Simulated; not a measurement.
# Ru2YSi2, a composed functional: a self-consistent calculation at fixed positions

Program: an electronic-structure code (development build), plane waves with its own PAW datasets. The cell is a known structure type with other elements put in, at an estimated volume. It was generated, and needn't be a real material.

## Input

Lengths are in Å, energies in eV and positions fractional. Keys for the starting density, mixing and convergence are left out.

```yaml
crystal:
  lattice:
    - [0.0, 4.25409334, 0.0]
    - [4.25409334, 0.0, 0.0]
    - [2.12704718, 2.12704718, -4.86982174]
  atoms:
    - { symbol: Ru, position: [0.75, 0.25, 0.5] }
    - { symbol: Ru, position: [0.25, 0.75, 0.5] }
    - { symbol: "Y", position: [0.0, 0.0, 0.0] }
    - { symbol: Si, position: [0.375, 0.375, 0.25] }
    - { symbol: Si, position: [0.625, 0.625, 0.75] }
kpoints:
  mp_grid: { grid: [5, 5, 4], shift: [0.5, 0.5, 0.5] }
magnetization:
  spin_polarized: false
scf:
  occupations: { method: fermi_dirac, width: 0.0892 }
  lower_state_search: "off"
hamiltonian:
  pseudopotentials: { kind: paw }
  xc:
    exchange: { pbe: { weight: 1.0, kappa: 0.483, mu: 0.2608 } }
    correlation: lda
basis:
  ecutwfc: 420
```

## Result

- Free energy: -17103.2531 eV per cell, -3420.6506 eV per atom (its zero depends on the PAW datasets)
- Energy extrapolated to zero smearing: -17103.2172 eV per cell
- Valence electrons: 51
- k-points at the start of the run: 30
- Spin: not polarised

Electrons near each atom are the smooth valence density's integral over a sphere (radii in Å: Ru 1.40, Y 1.40, Si 1.40). The spheres may overlap, only waves up to 11 Å⁻¹ are summed, and the values aren't ionic charges.

| Atom | Electrons |
|---|---|
| Ru 1 | 15.33 |
| Ru 2 | 15.33 |
| Y 3 | 8.81 |
| Si 4 | 3.81 |
| Si 5 | 3.81 |

Long-wave Fourier components of the smooth valence density, as its integral over the cell times exp(-iG·r), in electrons:

| h k l | d, Å | Re | Im |
|---|---|---|---|
| 0 0 1 | 4.870 | -18.4 | 0.00 |
| 0 1 1 | 3.898 | 4.02 | 0.00 |
| 1 0 1 | 3.898 | 4.02 | 0.00 |
| 0 1 0 | 3.898 | 4.02 | 0.00 |
| 1 0 0 | 3.898 | 4.02 | 0.00 |
| 1 1 1 | 3.008 | -12.0 | 0.00 |
| 1 -1 0 | 3.008 | -12.0 | 0.00 |
| 0 1 2 | 2.581 | 5.27 | 0.00 |
| 1 0 2 | 2.581 | 5.27 | 0.00 |
| 0 1 -1 | 2.581 | 5.28 | 0.00 |
| 1 0 -1 | 2.581 | 5.28 | 0.00 |
| 1 1 0 | 2.559 | 20.7 | 0.00 |
| 1 1 2 | 2.559 | 20.7 | 0.00 |
| 1 -1 1 | 2.559 | 20.7 | 0.00 |

This state isn't known to be the ground state.
